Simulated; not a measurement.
# O9C3Ca2Na2, PBE: a self-consistent calculation at fixed positions

Program: an electronic-structure code (development build), plane waves with its own PAW datasets. The cell is a slab in vacuum. It was generated, and needn't be a real material.

## Input

Lengths are in Å, energies in eV and positions fractional. Keys for the starting density, mixing and convergence are left out.

```yaml
crystal:
  lattice:
    - [6.608777, 0.0, 0.0]
    - [-2.738583, 6.214928, 0.0]
    - [0.0, 0.0, 20.87345089]
  atoms:
    - { symbol: O, position: [0.891638, 0.284501, 0.46142396] }
    - { symbol: O, position: [0.267782, 0.87181, 0.46464472] }
    - { symbol: O, position: [0.884365, 0.569024, 0.40721585] }
    - { symbol: O, position: [0.587404, 0.873607, 0.51745823] }
    - { symbol: O, position: [0.911754, 0.581793, 0.52231911] }
    - { symbol: O, position: [0.565241, 0.888857, 0.4082618] }
    - { symbol: C, position: [0.886531, 0.45738, 0.46758264] }
    - { symbol: C, position: [0.483863, 0.890909, 0.46771489] }
    - { symbol: O, position: [0.071224, 0.02438, 0.59278415] }
    - { symbol: O, position: [0.255041, 0.409053, 0.58368946] }
    - { symbol: O, position: [0.454164, 0.200425, 0.58588388] }
    - { symbol: C, position: [0.265637, 0.221351, 0.59104849] }
    - { symbol: Ca, position: [0.251415, 0.768756, 0.58658751] }
    - { symbol: Ca, position: [0.82701, 0.206213, 0.58868702] }
    - { symbol: Na, position: [0.954135, 0.945539, 0.46439162] }
    - { symbol: Na, position: [0.654645, 0.633308, 0.58078318] }
kpoints:
  mp_grid: { grid: [3, 3, 1], shift: [0.0, 0.0, 0.0] }
magnetization:
  spin_polarized: false
scf:
  occupations: { method: cold, width: 0.0189 }
  lower_state_search: "off"
hamiltonian:
  pseudopotentials: { kind: paw }
  xc: pbe
efield:
  axis: 3
  dipole_correction: true
basis:
  ecutwfc: 420
```

## Result

- Free energy: -12467.0116 eV per cell, -779.1882 eV per atom (its zero depends on the PAW datasets)
- Energy extrapolated to zero smearing: -12467.0123 eV per cell
- Valence electrons: 104
- k-points at the start of the run: 5
- Spin: not polarised

Electrons near each atom are the smooth valence density's integral over a sphere (radii in Å: O 0.95, C 1.06, Ca 1.40, Na 1.40). The spheres may overlap, only waves up to 11 Å⁻¹ are summed, and the values aren't ionic charges.

| Atom | Electrons |
|---|---|
| O 1 | 6.02 |
| O 2 | 5.74 |
| O 3 | 5.53 |
| O 4 | 5.98 |
| O 5 | 5.80 |
| O 6 | 5.69 |
| C 7 | 5.46 |
| C 8 | 5.45 |
| O 9 | 5.76 |
| O 10 | 5.89 |
| O 11 | 5.88 |
| C 12 | 5.28 |
| Ca 13 | 8.40 |
| Ca 14 | 8.36 |
| Na 15 | 8.23 |
| Na 16 | 8.36 |

Long-wave Fourier components of the smooth valence density, as its integral over the cell times exp(-iG·r), in electrons:

| h k l | d, Å | Re | Im |
|---|---|---|---|
| 0 0 1 | 20.873 | -92.9 | 14.4 |
| 0 0 2 | 10.437 | 63.7 | -22.7 |
| 0 0 3 | 6.958 | -26.8 | 22.1 |
| 0 1 0 | 6.215 | 8.88 | 9.21 |
| 1 0 0 | 6.048 | 8.07 | 6.75 |
| 0 1 1 | 5.957 | -1.90 | -10.1 |
| 0 1 -1 | 5.957 | -14.8 | -8.24 |
| 1 0 1 | 5.809 | -0.92 | -9.02 |
| 1 0 -1 | 5.809 | -14.8 | -4.53 |
| 1 -1 0 | 5.610 | -9.49 | 0.39 |
| 1 -1 1 | 5.418 | 9.25 | 5.91 |
| 1 -1 -1 | 5.418 | 9.03 | -6.79 |
| 0 1 2 | 5.340 | -3.38 | 11.5 |
| 0 1 -2 | 5.340 | 17.3 | 6.48 |

This state isn't known to be the ground state.
